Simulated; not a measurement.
# HgI2, BLYP: a self-consistent calculation at fixed positions

Program: an electronic-structure code (development build), plane waves with its own PAW datasets. The cell is a known structure type with other elements put in, at an estimated volume. It was generated, and needn't be a real material.

## Input

Lengths are in Å, energies in eV and positions fractional. Keys for the starting density, mixing and convergence are left out.

```yaml
crystal:
  lattice:
    - [2.151016, 3.725667, 0.0]
    - [-2.151016, 3.725667, 0.0]
    - [0.0, 0.0, 6.952789]
  atoms:
    - { symbol: Hg, position: [0.0, 0.0, 0.0] }
    - { symbol: I, position: [0.3333, 0.3334, 0.2492] }
    - { symbol: I, position: [0.6667, 0.6666, 0.7508] }
kpoints:
  mp_grid: { grid: [5, 5, 3], shift: [0.0, 0.0, 0.5] }
magnetization:
  spin_polarized: false
scf:
  occupations: { method: fermi_dirac }
  lower_state_search: "off"
hamiltonian:
  pseudopotentials: { kind: paw }
  xc: blyp
basis:
  ecutwfc: 420
```

## Result

- Free energy: -28902.7690 eV per cell, -9634.2563 eV per atom (its zero depends on the PAW datasets)
- Energy extrapolated to zero smearing: -28902.7687 eV per cell
- Valence electrons: 54
- k-points at the start of the run: 24
- Spin: not polarised

Electrons near each atom are the smooth valence density's integral over a sphere (radii in Å: Hg 1.40, I 1.40). The spheres may overlap, only waves up to 11 Å⁻¹ are summed, and the values aren't ionic charges.

| Atom | Electrons |
|---|---|
| Hg 1 | 18.45 |
| I 2 | 15.07 |
| I 3 | 15.07 |

Long-wave Fourier components of the smooth valence density, as the integral over the cell of the density times exp(-iG·r), in electrons:

| h k l | d, Å | Re | Im |
|---|---|---|---|
| 0 0 1 | 6.953 | 18.2 | 0.00 |
| 0 1 0 | 3.726 | 2.59 | 0.00 |
| 1 0 0 | 3.726 | 2.60 | 0.00 |
| 1 1 0 | 3.726 | 2.60 | 0.00 |
| 0 0 2 | 3.476 | -8.78 | 0.00 |
| 0 1 1 | 3.284 | -5.56 | 0.00 |
| 0 1 -1 | 3.284 | 32.2 | 0.00 |
| 1 1 1 | 3.284 | 32.2 | 0.00 |
| 1 1 -1 | 3.284 | -5.57 | 0.00 |
| 1 0 1 | 3.284 | -5.57 | 0.00 |
| 1 0 -1 | 3.284 | 32.2 | 0.00 |
| 0 1 2 | 2.542 | 19.1 | 0.00 |
| 0 1 -2 | 2.542 | 19.5 | 0.00 |
| 1 0 2 | 2.542 | 19.1 | 0.00 |

This state isn't known to be the ground state.
